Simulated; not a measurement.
# AuCr2S4, PBE: a self-consistent calculation at fixed positions

Program: an electronic-structure code (development build), plane waves with its own PAW datasets. The cell is a known structure type with other elements put in, at an estimated volume. It was generated, and needn't be a real material.

## Input

Lengths are in Å, energies in eV and positions fractional. Keys for the starting density, mixing and convergence are left out.

```yaml
crystal:
  lattice:
    - [0.0, 3.493386, 0.0]
    - [6.067459, 0.0, 0.0]
    - [-2.929469, 1.746693, -5.68856]
  atoms:
    - { symbol: Au, position: [0.5, 0.5, 0.0] }
    - { symbol: Cr, position: [0.242, 0.7673, 0.516] }
    - { symbol: Cr, position: [0.758, 0.2327, 0.484] }
    - { symbol: S, position: [0.87, 0.478, 0.26] }
    - { symbol: S, position: [0.13, 0.522, 0.74] }
    - { symbol: S, position: [0.381, 0.942, 0.238] }
    - { symbol: S, position: [0.619, 0.058, 0.762] }
kpoints:
  mp_grid: { grid: [5, 4, 3], shift: [0.5, 0.0, 0.0] }
magnetization:
  spin_polarized: false
scf:
  occupations: { method: gaussian, width: 0.0131 }
  lower_state_search: "off"
hamiltonian:
  pseudopotentials: { kind: paw }
  xc: pbe
basis:
  ecutwfc: 420
```

## Result

- Free energy: -23512.9507 eV per cell, -3358.9930 eV per atom (its zero depends on the PAW datasets)
- Energy extrapolated to zero smearing: -23512.9500 eV per cell
- Valence electrons: 71
- k-points at the start of the run: 31
- Spin: not polarised

Electrons near each atom are the smooth valence density's integral over a sphere (radii in Å: Au 1.40, Cr 1.40, S 1.32). The spheres may overlap, only waves up to 11 Å⁻¹ are summed, and the values aren't ionic charges.

| Atom | Electrons |
|---|---|
| Au 1 | 18.15 |
| Cr 2 | 13.27 |
| Cr 3 | 13.27 |
| S 4 | 5.47 |
| S 5 | 5.47 |
| S 6 | 5.38 |
| S 7 | 5.38 |

Long-wave Fourier components of the smooth valence density, as its integral over the cell times exp(-iG·r), in electrons:

| h k l | d, Å | Re | Im |
|---|---|---|---|
| 0 0 1 | 5.689 | -7.92 | 0.00 |
| 0 1 0 | 5.394 | -13.9 | 0.00 |
| 0 1 -1 | 5.313 | -16.9 | 0.00 |
| 1 0 0 | 3.340 | -11.9 | 0.00 |
| 1 0 1 | 3.340 | -11.9 | 0.00 |
| 0 1 1 | 3.243 | -14.4 | 0.00 |
| 0 1 -2 | 3.190 | -14.0 | 0.00 |
| 0 2 -1 | 3.033 | 25.4 | 0.00 |
| 1 1 0 | 3.027 | 25.1 | 0.00 |
| 1 -1 1 | 3.027 | 25.1 | 0.00 |
| 0 0 2 | 2.844 | 19.4 | 0.00 |
| 0 2 0 | 2.697 | 0.92 | 0.00 |
| 1 1 1 | 2.683 | -13.6 | 0.00 |
| 1 -1 0 | 2.683 | -13.6 | 0.00 |

This state isn't known to be the ground state.
